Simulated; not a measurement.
# AgHg2Ti, PBE: a self-consistent calculation at fixed positions

Program: an electronic-structure code (development build), plane waves with its own PAW datasets. The cell matches entry 1509376 of the Crystallography Open Database, at 1.033 times its volume per atom.

## Input

Lengths are in Å, energies in eV and positions fractional. Keys for the starting density, mixing and convergence are left out.

```yaml
crystal:
  lattice:
    - [4.195601, 0.0, 0.0]
    - [0.0, 4.195601, 0.0]
    - [0.0, 0.0, 4.104612]
  atoms:
    - { symbol: Ag, position: [0.0, 0.0, 0.0] }
    - { symbol: Hg, position: [0.0, 0.5, 0.5] }
    - { symbol: Hg, position: [0.5, 0.0, 0.5] }
    - { symbol: Ti, position: [0.5, 0.5, 0.0] }
kpoints:
  mp_grid: { grid: [4, 4, 5], shift: [0.5, 0.5, 0.0] }
magnetization:
  spin_polarized: false
scf:
  occupations: { method: fermi_dirac }
  lower_state_search: "off"
hamiltonian:
  pseudopotentials: { kind: paw }
  xc: pbe
basis:
  ecutwfc: 420
```

## Result

- Free energy: -37716.5928 eV per cell, -9429.1482 eV per atom (its zero depends on the PAW datasets)
- Energy extrapolated to zero smearing: -37716.5217 eV per cell
- Valence electrons: 71
- k-points at the start of the run: 9
- Spin: not polarised

Electrons near each atom are the smooth valence density's integral over a sphere (radii in Å: Ag 1.40, Hg 1.40, Ti 1.40). The spheres may overlap, only waves up to 11 Å⁻¹ are summed, and the values aren't ionic charges.

| Atom | Electrons |
|---|---|
| Ag 1 | 18.18 |
| Hg 2 | 18.76 |
| Hg 3 | 18.76 |
| Ti 4 | 10.70 |

Long-wave Fourier components of the smooth valence density, as its integral over the cell times exp(-iG·r), in electrons:

| h k l | d, Å | Re | Im |
|---|---|---|---|
| 0 1 0 | 4.196 | 6.22 | 0.00 |
| 1 0 0 | 4.196 | 6.22 | 0.00 |
| 0 0 1 | 4.105 | -6.66 | 0.00 |
| 1 1 0 | 2.967 | -5.06 | 0.00 |
| 1 -1 0 | 2.967 | -5.06 | 0.00 |
| 0 1 1 | 2.934 | 5.33 | 0.00 |
| 0 1 -1 | 2.934 | 5.33 | 0.00 |
| 1 0 1 | 2.934 | 5.33 | 0.00 |
| 1 0 -1 | 2.934 | 5.33 | 0.00 |
| 1 1 1 | 2.404 | 36.2 | 0.00 |
| 1 1 -1 | 2.404 | 36.2 | 0.00 |
| 1 -1 1 | 2.404 | 36.2 | 0.00 |
| 1 -1 -1 | 2.404 | 36.2 | 0.00 |
| 0 2 0 | 2.098 | 30.6 | 0.00 |

This state isn't known to be the ground state.
